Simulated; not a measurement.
# Cu2La, ωPBEh: a self-consistent calculation at fixed positions

Program: an electronic-structure code (development build), plane waves with its own PAW datasets. The cell is strained, with displaced atoms. It was generated, and needn't be a real material.

## Input

Lengths are in Å, energies in eV and positions fractional. Keys for the starting density, mixing and convergence are left out.

```yaml
crystal:
  lattice:
    - [4.345236, 0.031207, -0.011595]
    - [-2.145591, 3.770691, -0.039976]
    - [-0.010157, -0.046299, 3.748961]
  atoms:
    - { symbol: Cu, position: [0.3878, 0.687567, 0.528599], spin: 1.0 }
    - { symbol: Cu, position: [0.677993, 0.296449, 0.535953], spin: 1.0 }
    - { symbol: La, position: [0.008134, 0.967106, 0.027703] }
kpoints:
  mp_grid: { grid: [3, 3, 3], shift: [0, 0, 0] }
magnetization:
  spin_polarized: true
scf:
  occupations: { method: fermi_dirac }
hamiltonian:
  pseudopotentials: { kind: paw }
  xc: wpbeh
basis:
  ecutwfc: 420
```

## Result

The hybrid ran on the mesh above. Its free energy and density were then corrected to a 5×5×5 mesh, by adding the change that a PBE run showed between the two meshes.

- Free energy: -19499.4835 eV per cell, -6499.8278 eV per atom (its zero depends on the PAW datasets)
- Valence electrons: 49
- k-points at the start of the run: 14
- Spin: collinear, with every site's spin moment under 0.01 μB

Electrons near each atom are the smooth valence density's integral over a sphere (radii in Å: Cu 1.40, La 1.40). The spheres may overlap, only waves up to 11 Å⁻¹ are summed, and the values aren't ionic charges.

| Atom | Electrons |
|---|---|
| Cu 1 | 18.65 |
| Cu 2 | 18.64 |
| La 3 | 8.19 |

Long-wave Fourier components of the smooth valence density, as its integral over the cell times exp(-iG·r), in electrons:

| h k l | d, Å | Re | Im |
|---|---|---|---|
| 1 0 0 | 3.792 | -13.7 | 3.76 |
| 0 1 0 | 3.785 | -5.29 | 0.60 |
| 0 0 1 | 3.748 | -25.9 | 5.49 |
| 1 -1 0 | 3.745 | -11.4 | 2.98 |
| 0 1 -1 | 2.696 | 11.4 | 3.37 |
| 1 0 -1 | 2.688 | 20.7 | 0.31 |
| 1 -1 1 | 2.659 | 16.6 | -8.15 |
| 1 0 1 | 2.644 | 18.0 | -7.20 |
| 1 -1 -1 | 2.639 | 17.3 | -1.03 |
| 0 1 1 | 2.631 | 12.7 | -1.39 |
| 1 1 0 | 2.196 | 24.8 | -3.32 |
| 2 -1 0 | 2.172 | 23.3 | -11.4 |
| 1 -2 0 | 2.169 | 24.1 | -7.94 |
| 1 1 -1 | 1.915 | -19.6 | -0.56 |

This state isn't known to be the ground state.
